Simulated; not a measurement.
# TeNi3O6, PBE +U: a self-consistent calculation at fixed positions

Program: an electronic-structure code (development build), plane waves with its own PAW datasets. The cell is strained, with displaced atoms. It was generated, and needn't be a real material.

## Input

Lengths are in Å, energies in eV and positions fractional. Keys for the starting density, mixing and convergence are left out.

```yaml
crystal:
  lattice:
    - [5.435686, -0.089132, -0.02755]
    - [-2.795034, 4.470711, -0.060308]
    - [-2.768327, 1.443087, 4.674258]
  atoms:
    - { symbol: Te, position: [0.196652, 0.872369, 0.437658] }
    - { symbol: Ni, position: [0.658299, 0.397534, 0.928298] }
    - { symbol: Ni, position: [0.3445, 0.642173, 0.04925] }
    - { symbol: O, position: [0.415006, 0.233912, 0.24518] }
    - { symbol: O, position: [0.7391, 0.914922, 0.253824] }
    - { symbol: O, position: [0.057515, 0.553484, 0.244746] }
    - { symbol: Ni, position: [0.896432, 0.139139, 0.59093] }
    - { symbol: O, position: [0.568932, 0.76997, 0.739147] }
    - { symbol: O, position: [0.269459, 0.082564, 0.739819] }
    - { symbol: O, position: [0.954484, 0.435859, 0.769668] }
kpoints:
  mp_grid: { grid: [4, 4, 4], shift: [0.5, 0.5, 0.5] }
magnetization:
  spin_polarized: true
scf:
  occupations: { method: fermi_dirac }
hamiltonian:
  pseudopotentials: { kind: paw }
  xc: pbe
  hubbard:
    projectors: all-electron-ortho-atomic
    sites: [{ species: Ni, l: d, u_eff: 4.16 }]
basis:
  ecutwfc: 420
```

## Result

- Free energy: -27892.2595 eV per cell, -2789.2259 eV per atom (its zero depends on the PAW datasets)
- Energy extrapolated to zero smearing: -27892.2532 eV per cell
- Valence electrons: 106
- k-points at the start of the run: 32
- Spin: collinear
- Total spin moment of the cell: about 2.0 μB

Electrons near each atom are the smooth valence density's integral over a sphere (radii in Å: Te 1.40, Ni 1.38, O 0.95). The spheres may overlap, only waves up to 11 Å⁻¹ are summed, and the values aren't ionic charges. The spin moments are the program's own, from other spheres that don't overlap.

| Atom | Electrons | Spin moment, μB |
|---|---|---|
| Te 1 | 14.67 | 0.00 |
| Ni 2 | 17.52 | 1.61 |
| Ni 3 | 17.68 | 1.59 |
| O 4 | 5.81 | 0.03 |
| O 5 | 5.56 | 0.01 |
| O 6 | 5.67 | 0.03 |
| Ni 7 | 17.62 | -1.57 |
| O 8 | 5.71 | 0.05 |
| O 9 | 5.66 | 0.04 |
| O 10 | 5.61 | 0.07 |

Long-wave Fourier components of the smooth valence density, as its integral over the cell times exp(-iG·r), in electrons:

| h k l | d, Å | Re | Im |
|---|---|---|---|
| 0 0 1 | 4.683 | 4.74 | 5.88 |
| 1 -1 -1 | 4.448 | -0.23 | -5.61 |
| 1 0 0 | 4.304 | -1.20 | -2.34 |
| 0 1 0 | 4.259 | -3.46 | -0.92 |
| 1 -1 0 | 3.922 | -11.8 | 5.24 |
| 1 0 -1 | 3.873 | -11.7 | -2.10 |
| 0 1 1 | 3.687 | -20.0 | 4.96 |
| 1 -1 -2 | 2.803 | -38.5 | 4.29 |
| 0 1 -1 | 2.796 | -43.6 | 4.34 |
| 1 0 1 | 2.748 | -36.9 | 3.72 |
| 2 -1 -1 | 2.716 | 34.1 | -8.18 |
| 1 -2 -1 | 2.629 | 34.8 | 1.74 |
| 1 1 0 | 2.555 | 28.1 | -9.30 |
| 1 0 -2 | 2.421 | -0.53 | 3.57 |

This state isn't known to be the ground state.
